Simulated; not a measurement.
# H7Mo6, r2SCAN: a self-consistent calculation at fixed positions

Program: an electronic-structure code (development build), plane waves with its own PAW datasets. The cell is a known structure type with other elements put in, at an estimated volume. It was generated, and needn't be a real material.

## Input

Lengths are in Å, energies in eV and positions fractional. Keys for the starting density, mixing and convergence are left out.

```yaml
crystal:
  lattice:
    - [4.46681034, 0.0, 0.0]
    - [-2.23340517, 3.86837363, 0.0]
    - [-2.23340517, 1.28945449, 8.0326274]
  atoms:
    - { symbol: H, position: [0.0, 0.0, 0.0] }
    - { symbol: Mo, position: [0.448, 0.552, 0.344] }
    - { symbol: Mo, position: [0.552, 0.448, 0.656] }
    - { symbol: H, position: [0.0095, 0.41, 0.609] }
    - { symbol: H, position: [0.59, 0.9905, 0.609] }
    - { symbol: H, position: [0.0095, 0.9905, 0.609] }
    - { symbol: H, position: [0.41, 0.0095, 0.391] }
    - { symbol: H, position: [0.9905, 0.59, 0.391] }
    - { symbol: H, position: [0.9905, 0.0095, 0.391] }
    - { symbol: Mo, position: [0.346, 0.654, 0.038] }
    - { symbol: Mo, position: [0.654, 0.346, 0.962] }
    - { symbol: Mo, position: [0.167, 0.833, 0.501] }
    - { symbol: Mo, position: [0.833, 0.167, 0.499] }
kpoints:
  mp_grid: { grid: [5, 5, 3], shift: [0.0, 0.0, 0.0] }
magnetization:
  spin_polarized: false
scf:
  occupations: { method: fermi_dirac, width: 0.0791 }
  lower_state_search: "off"
hamiltonian:
  pseudopotentials: { kind: paw }
  xc: r2scan
basis:
  ecutwfc: 500
```

## Result

- Free energy: -29898.5775 eV per cell, -2299.8906 eV per atom (its zero depends on the PAW datasets)
- Energy extrapolated to zero smearing: -29898.5018 eV per cell
- Valence electrons: 91
- k-points at the start of the run: 24
- Spin: not polarised

Electrons near each atom are the smooth valence density's integral over a sphere (radii in Å: H 0.66, Mo 1.40). The spheres may overlap, only waves up to 11 Å⁻¹ are summed, and the values aren't ionic charges.

| Atom | Electrons |
|---|---|
| H 1 | 0.52 |
| Mo 2 | 12.85 |
| Mo 3 | 12.85 |
| H 4 | 0.99 |
| H 5 | 0.99 |
| H 6 | 0.99 |
| H 7 | 0.99 |
| H 8 | 0.99 |
| H 9 | 0.99 |
| Mo 10 | 12.70 |
| Mo 11 | 12.70 |
| Mo 12 | 14.49 |
| Mo 13 | 14.49 |

Long-wave Fourier components of the smooth valence density, as its integral over the cell times exp(-iG·r), in electrons:

| h k l | d, Å | Re | Im |
|---|---|---|---|
| 0 0 1 | 8.033 | -18.4 | 0.00 |
| 0 0 2 | 4.016 | 31.7 | 0.00 |
| 0 1 0 | 3.820 | -16.6 | 0.00 |
| 1 0 0 | 3.820 | -16.6 | 0.00 |
| 1 -1 -1 | 3.820 | -16.6 | 0.00 |
| 0 1 1 | 3.683 | -1.43 | 0.00 |
| 1 0 -1 | 3.683 | -1.43 | 0.00 |
| 1 -1 0 | 3.683 | -1.43 | 0.00 |
| 1 0 1 | 3.255 | -17.5 | 0.00 |
| 1 -1 -2 | 3.255 | -17.5 | 0.00 |
| 0 1 -1 | 3.255 | -17.5 | 0.00 |
| 0 1 2 | 3.017 | 7.31 | 0.00 |
| 1 0 -2 | 3.017 | 7.31 | 0.00 |
| 1 -1 1 | 3.017 | 7.31 | 0.00 |

This state isn't known to be the ground state.
